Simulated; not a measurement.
# Pd, HSE06: a self-consistent calculation at fixed positions

Program: an electronic-structure code (development build), plane waves with its own PAW datasets. The cell is a known structure type with other elements put in, at an estimated volume. It was generated, and needn't be a real material.

## Input

Lengths are in Å, energies in eV and positions fractional. Keys for the starting density, mixing and convergence are left out.

```yaml
crystal:
  lattice:
    - [0.0, 1.881261, 1.881261]
    - [1.881261, 0.0, 1.881261]
    - [1.881261, 1.881261, 0.0]
  atoms:
    - { symbol: Pd, position: [0.0, 0.0, 0.0] }
kpoints:
  mp_grid: { grid: [5, 5, 5], shift: [0, 0, 0] }
magnetization:
  spin_polarized: false
scf:
  occupations: { method: fermi_dirac }
hamiltonian:
  pseudopotentials: { kind: paw }
  xc: hse06
basis:
  ecutwfc: 420
```

## Result

The hybrid ran on the mesh above. Its free energy and density were then corrected to a 8×8×8 mesh, by adding the change that a PBE run showed between the two meshes.

- Free energy: -6975.0847 eV per cell, -6975.0847 eV per atom (its zero depends on the PAW datasets)
- Valence electrons: 18
- k-points at the start of the run: 10
- Spin: not polarised

Electrons near each atom are the smooth valence density's integral over a sphere (radii in Å: Pd 1.40). The spheres may overlap, only waves up to 11 Å⁻¹ are summed, and the values aren't ionic charges.

| Atom | Electrons |
|---|---|
| Pd 1 | 17.62 |

Long-wave Fourier components of the smooth valence density, as its integral over the cell times exp(-iG·r), in electrons:

| h k l | d, Å | Re | Im |
|---|---|---|---|
| 0 0 1 | 2.172 | 8.33 | 0.00 |
| 0 1 0 | 2.172 | 8.33 | 0.00 |
| 1 0 0 | 2.172 | 8.33 | 0.00 |
| 1 1 1 | 2.172 | 8.33 | 0.00 |
| 0 1 1 | 1.881 | 6.73 | 0.00 |
| 1 0 1 | 1.881 | 6.73 | 0.00 |
| 1 1 0 | 1.881 | 6.73 | 0.00 |
| 0 1 -1 | 1.330 | 2.99 | 0.00 |
| 1 0 -1 | 1.330 | 2.99 | 0.00 |
| 1 1 2 | 1.330 | 2.99 | 0.00 |
| 1 -1 0 | 1.330 | 2.99 | 0.00 |
| 1 2 1 | 1.330 | 2.99 | 0.00 |
| 2 1 1 | 1.330 | 2.99 | 0.00 |
| 0 1 2 | 1.134 | 1.58 | 0.00 |

This state isn't known to be the ground state.
